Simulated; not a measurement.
# S2In2, Hartree-Fock: a self-consistent calculation at fixed positions

Program: an electronic-structure code (development build), plane waves with its own PAW datasets. The cell is a known structure type with other elements put in, at an estimated volume. It was generated, and needn't be a real material.

## Input

Lengths are in Å, energies in eV and positions fractional. Keys for the starting density, mixing and convergence are left out.

```yaml
crystal:
  lattice:
    - [1.910721, 3.309464, 0.0]
    - [-1.910721, 3.309464, 0.0]
    - [0.0, -2.206309, 7.945416]
  atoms:
    - { symbol: S, position: [0.6155, 0.6155, 0.8465] }
    - { symbol: In, position: [0.0, 0.0, 0.0] }
    - { symbol: S, position: [0.83, 0.83, 0.49] }
    - { symbol: In, position: [0.1122, 0.1122, 0.3366] }
kpoints:
  mp_grid: { grid: [4, 4, 1], shift: [0, 0, 0] }
magnetization:
  spin_polarized: false
scf:
  occupations: { method: fermi_dirac }
hamiltonian:
  pseudopotentials: { kind: paw }
  xc: hf
basis:
  ecutwfc: 420
```

## Result

The hybrid ran on the mesh above. Its free energy and density were then corrected to a 6×6×3 mesh, by adding the change that a PBE run showed between the two meshes.

- Free energy: -12857.6216 eV per cell, -3214.4054 eV per atom (its zero depends on the PAW datasets)
- Valence electrons: 38
- k-points at the start of the run: 7
- Spin: not polarised

Electrons near each atom are the smooth valence density's integral over a sphere (radii in Å: S 1.32, In 1.40). The spheres may overlap, only waves up to 11 Å⁻¹ are summed, and the values aren't ionic charges.

| Atom | Electrons |
|---|---|
| S 1 | 5.41 |
| In 2 | 11.47 |
| S 3 | 5.41 |
| In 4 | 11.48 |

Long-wave Fourier components of the smooth valence density, as the integral over the cell of the density times exp(-iG·r), in electrons:

| h k l | d, Å | Re | Im |
|---|---|---|---|
| 0 0 1 | 7.945 | 3.33 | -5.91 |
| 0 0 2 | 3.973 | 7.29 | 12.0 |
| 0 1 0 | 3.278 | 13.5 | -0.43 |
| 1 0 0 | 3.278 | 13.5 | -0.43 |
| 1 1 -1 | 3.278 | 13.5 | 0.43 |
| 0 1 -1 | 3.189 | 7.96 | 8.42 |
| 1 0 -1 | 3.189 | 7.96 | 8.42 |
| 1 1 0 | 3.189 | 7.96 | -8.41 |
| 1 1 -2 | 2.893 | -3.02 | 5.31 |
| 0 1 1 | 2.893 | -3.02 | -5.31 |
| 1 0 1 | 2.893 | -3.02 | -5.31 |
| 0 1 -2 | 2.719 | 3.69 | 0.41 |
| 1 0 -2 | 2.719 | 3.69 | 0.41 |
| 1 1 1 | 2.719 | 3.68 | -0.41 |

This state isn't known to be the ground state.
